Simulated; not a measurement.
# Pb4S8, r2SCAN with spin-orbit coupling: a self-consistent calculation at fixed positions

Program: an electronic-structure code (development build), plane waves with its own PAW datasets. The cell is a known structure type with other elements put in, at an estimated volume. It was generated, and needn't be a real material.

## Input

Lengths are in Å, energies in eV and positions fractional. Keys for the starting density, mixing and convergence are left out.

```yaml
crystal:
  lattice:
    - [8.772962, 0.0, 0.0]
    - [0.0, 7.477315, 0.0]
    - [0.0, 0.0, 4.417992]
  atoms:
    - { symbol: Pb, position: [0.087, 0.265, 0.25] }
    - { symbol: Pb, position: [0.913, 0.735, 0.75] }
    - { symbol: Pb, position: [0.587, 0.235, 0.75] }
    - { symbol: Pb, position: [0.413, 0.765, 0.25] }
    - { symbol: S, position: [0.07, 0.86, 0.25] }
    - { symbol: S, position: [0.93, 0.14, 0.75] }
    - { symbol: S, position: [0.57, 0.64, 0.75] }
    - { symbol: S, position: [0.43, 0.36, 0.25] }
    - { symbol: S, position: [0.83, 0.48, 0.25] }
    - { symbol: S, position: [0.17, 0.52, 0.75] }
    - { symbol: S, position: [0.33, 0.02, 0.75] }
    - { symbol: S, position: [0.67, 0.98, 0.25] }
kpoints:
  mp_grid: { grid: [2, 3, 4], shift: [0.0, 0.5, 0.5] }
magnetization:
  noncollinear: true
  spin_orbit: true
scf:
  occupations: { method: fermi_dirac }
hamiltonian:
  pseudopotentials: { kind: paw_fr }
  xc: r2scan
basis:
  ecutwfc: 500
```

## Result

- Free energy: -54790.6042 eV per cell, -4565.8837 eV per atom (its zero depends on the PAW datasets)
- Energy extrapolated to zero smearing: -54790.3726 eV per cell
- Valence electrons: 104
- k-points at the start of the run: 8
- Spin: spinor wavefunctions, with every site's spin moment under 0.01 μB

Electrons near each atom are the smooth valence density's integral over a sphere (radii in Å: Pb 1.40, S 1.32). The spheres may overlap, only waves up to 11 Å⁻¹ are summed, and the values aren't ionic charges.

| Atom | Electrons |
|---|---|
| Pb 1 | 11.84 |
| Pb 2 | 11.84 |
| Pb 3 | 11.84 |
| Pb 4 | 11.84 |
| S 5 | 5.07 |
| S 6 | 5.07 |
| S 7 | 5.07 |
| S 8 | 5.07 |
| S 9 | 5.07 |
| S 10 | 5.07 |
| S 11 | 5.07 |
| S 12 | 5.07 |

Long-wave Fourier components of the smooth valence density, as its integral over the cell times exp(-iG·r), in electrons:

| h k l | d, Å | Re | Im |
|---|---|---|---|
| 1 1 0 | 5.691 | -1.87 | 0.00 |
| 1 -1 0 | 5.691 | -1.87 | 0.00 |
| 2 0 0 | 4.386 | 19.9 | 0.00 |
| 1 0 1 | 3.946 | -12.6 | 0.00 |
| 1 0 -1 | 3.946 | 12.6 | 0.00 |
| 2 1 0 | 3.784 | -22.2 | 0.00 |
| 2 -1 0 | 3.784 | 22.2 | 0.00 |
| 0 2 0 | 3.739 | -24.3 | 0.00 |
| 1 1 1 | 3.490 | -20.7 | 0.00 |
| 1 1 -1 | 3.490 | 20.7 | 0.00 |
| 1 -1 1 | 3.490 | 20.7 | 0.00 |
| 1 -1 -1 | 3.490 | -20.7 | 0.00 |
| 1 2 0 | 3.439 | 5.77 | 0.00 |
| 1 -2 0 | 3.439 | -5.77 | 0.00 |

This state isn't known to be the ground state.
